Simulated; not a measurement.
# F6FeSn, PBE: a self-consistent calculation at fixed positions

Program: an electronic-structure code (development build), plane waves with its own PAW datasets. The cell is strained, with displaced atoms. It was generated, and needn't be a real material.

## Input

Lengths are in Å, energies in eV and positions fractional. Keys for the starting density, mixing and convergence are left out.

```yaml
crystal:
  lattice:
    - [5.395326, -0.002142, -0.02259]
    - [-2.699518, 4.647961, 0.030766]
    - [-2.718375, 1.570033, 4.811416]
  atoms:
    - { symbol: F, position: [0.408546, 0.977913, 0.247916] }
    - { symbol: F, position: [0.01456, 0.19652, 0.252738] }
    - { symbol: F, position: [0.801558, 0.588357, 0.252518] }
    - { symbol: F, position: [0.575578, 0.00534, 0.742083] }
    - { symbol: F, position: [0.963145, 0.788859, 0.750902] }
    - { symbol: F, position: [0.199382, 0.413159, 0.75516] }
    - { symbol: Fe, position: [0.470114, 0.507154, 0.452295], spin: 4.0 }
    - { symbol: Sn, position: [0.990174, 0.982151, 0.97251] }
kpoints:
  mp_grid: { grid: [4, 4, 4], shift: [0.5, 0.5, 0.5] }
magnetization:
  spin_polarized: true
  magnetic_field: 10.91
scf:
  occupations: { method: fermi_dirac }
hamiltonian:
  pseudopotentials: { kind: paw }
  xc: pbe
basis:
  ecutwfc: 420
```

## Result

- Free energy: -15354.0836 eV per cell, -1919.2605 eV per atom (its zero depends on the PAW datasets)
- Energy extrapolated to zero smearing: -15354.0330 eV per cell
- Valence electrons: 72
- k-points at the start of the run: 32
- Spin: collinear
- Total spin moment of the cell: about 4.0 μB

Electrons near each atom are the smooth valence density's integral over a sphere (radii in Å: F 0.96, Fe 1.40, Sn 1.40). The spheres may overlap, only waves up to 11 Å⁻¹ are summed, and the values aren't ionic charges. The spin moments are the program's own, from other spheres that don't overlap.

| Atom | Electrons | Spin moment, μB |
|---|---|---|
| F 1 | 6.66 | 0.03 |
| F 2 | 6.62 | 0.05 |
| F 3 | 6.67 | 0.03 |
| F 4 | 6.67 | 0.01 |
| F 5 | 6.71 | 0.01 |
| F 6 | 6.66 | 0.02 |
| Fe 7 | 14.44 | 3.56 |
| Sn 8 | 12.52 | 0.00 |

Long-wave Fourier components of the smooth valence density, as its integral over the cell times exp(-iG·r), in electrons:

| h k l | d, Å | Re | Im |
|---|---|---|---|
| 0 0 1 | 4.793 | -2.54 | -2.17 |
| 1 -1 -1 | 4.454 | 3.42 | -1.62 |
| 1 0 0 | 4.433 | 2.84 | -1.52 |
| 0 1 0 | 4.411 | 2.48 | 2.56 |
| 1 0 -1 | 3.919 | 18.5 | -2.39 |
| 0 1 1 | 3.918 | 16.6 | 5.32 |
| 1 -1 0 | 3.895 | 18.7 | 2.61 |
| 1 -1 -2 | 2.864 | 19.9 | -7.88 |
| 1 0 1 | 2.843 | 20.2 | 6.13 |
| 0 1 -1 | 2.832 | 21.2 | -3.71 |
| 2 -1 -1 | 2.698 | 1.90 | -0.88 |
| 1 -2 -1 | 2.687 | 7.00 | -3.13 |
| 1 1 0 | 2.686 | 2.83 | 2.14 |
| 0 1 2 | 2.455 | -6.39 | -3.90 |

This state isn't known to be the ground state.
